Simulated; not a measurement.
# In5IrYb, PBE: a self-consistent calculation at fixed positions

Program: an electronic-structure code (development build), plane waves with its own PAW datasets. The cell is strained, with displaced atoms. It was generated, and needn't be a real material.

## Input

Lengths are in Å, energies in eV and positions fractional. Keys for the starting density, mixing and convergence are left out.

```yaml
crystal:
  lattice:
    - [4.710578, 0.111725, 0.047656]
    - [0.111725, 4.41464, 0.025115]
    - [0.076361, 0.040242, 7.454027]
  atoms:
    - { symbol: In, position: [0.474429, 0.494355, 0.996705] }
    - { symbol: Ir, position: [0.00243, 0.985507, 0.496978] }
    - { symbol: In, position: [0.487067, 0.997533, 0.31449] }
    - { symbol: In, position: [0.032982, 0.462389, 0.273527] }
    - { symbol: In, position: [0.511344, 0.984965, 0.70564] }
    - { symbol: In, position: [0.005045, 0.484739, 0.687404] }
    - { symbol: Yb, position: [0.966301, 0.984072, 0.984969] }
kpoints:
  mp_grid: { grid: [4, 4, 3], shift: [0.0, 0.0, 0.5] }
magnetization:
  spin_polarized: false
scf:
  occupations: { method: fermi_dirac }
  lower_state_search: "off"
hamiltonian:
  pseudopotentials: { kind: paw }
  xc: pbe
basis:
  ecutwfc: 420
```

## Result

- Free energy: -53721.0857 eV per cell, -7674.4408 eV per atom (its zero depends on the PAW datasets)
- Energy extrapolated to zero smearing: -53721.0239 eV per cell
- Valence electrons: 106
- k-points at the start of the run: 26
- Spin: not polarised

Electrons near each atom are the smooth valence density's integral over a sphere (radii in Å: In 1.40, Ir 1.40, Yb 1.40). The spheres may overlap, only waves up to 11 Å⁻¹ are summed, and the values aren't ionic charges.

| Atom | Electrons |
|---|---|
| In 1 | 11.55 |
| Ir 2 | 16.10 |
| In 3 | 11.57 |
| In 4 | 11.61 |
| In 5 | 11.57 |
| In 6 | 11.65 |
| Yb 7 | 22.14 |

Long-wave Fourier components of the smooth valence density, as the integral over the cell of the density times exp(-iG·r), in electrons:

| h k l | d, Å | Re | Im |
|---|---|---|---|
| 0 0 1 | 7.453 | 4.27 | 1.78 |
| 1 0 0 | 4.705 | 23.1 | -0.09 |
| 0 1 0 | 4.411 | 23.2 | 0.66 |
| 1 0 1 | 4.015 | -5.35 | 3.70 |
| 1 0 -1 | 3.943 | 1.31 | 2.66 |
| 0 1 1 | 3.813 | -6.25 | 2.84 |
| 0 1 -1 | 3.779 | -1.95 | -1.29 |
| 0 0 2 | 3.726 | 10.5 | 2.33 |
| 1 1 0 | 3.299 | 2.70 | 5.99 |
| 1 -1 0 | 3.142 | 4.34 | 6.92 |
| 1 1 1 | 3.042 | 21.4 | 7.97 |
| 1 1 -1 | 2.993 | 22.7 | 4.72 |
| 1 0 2 | 2.950 | 17.6 | 2.05 |
| 1 -1 1 | 2.902 | 22.6 | 3.85 |

This state isn't known to be the ground state.
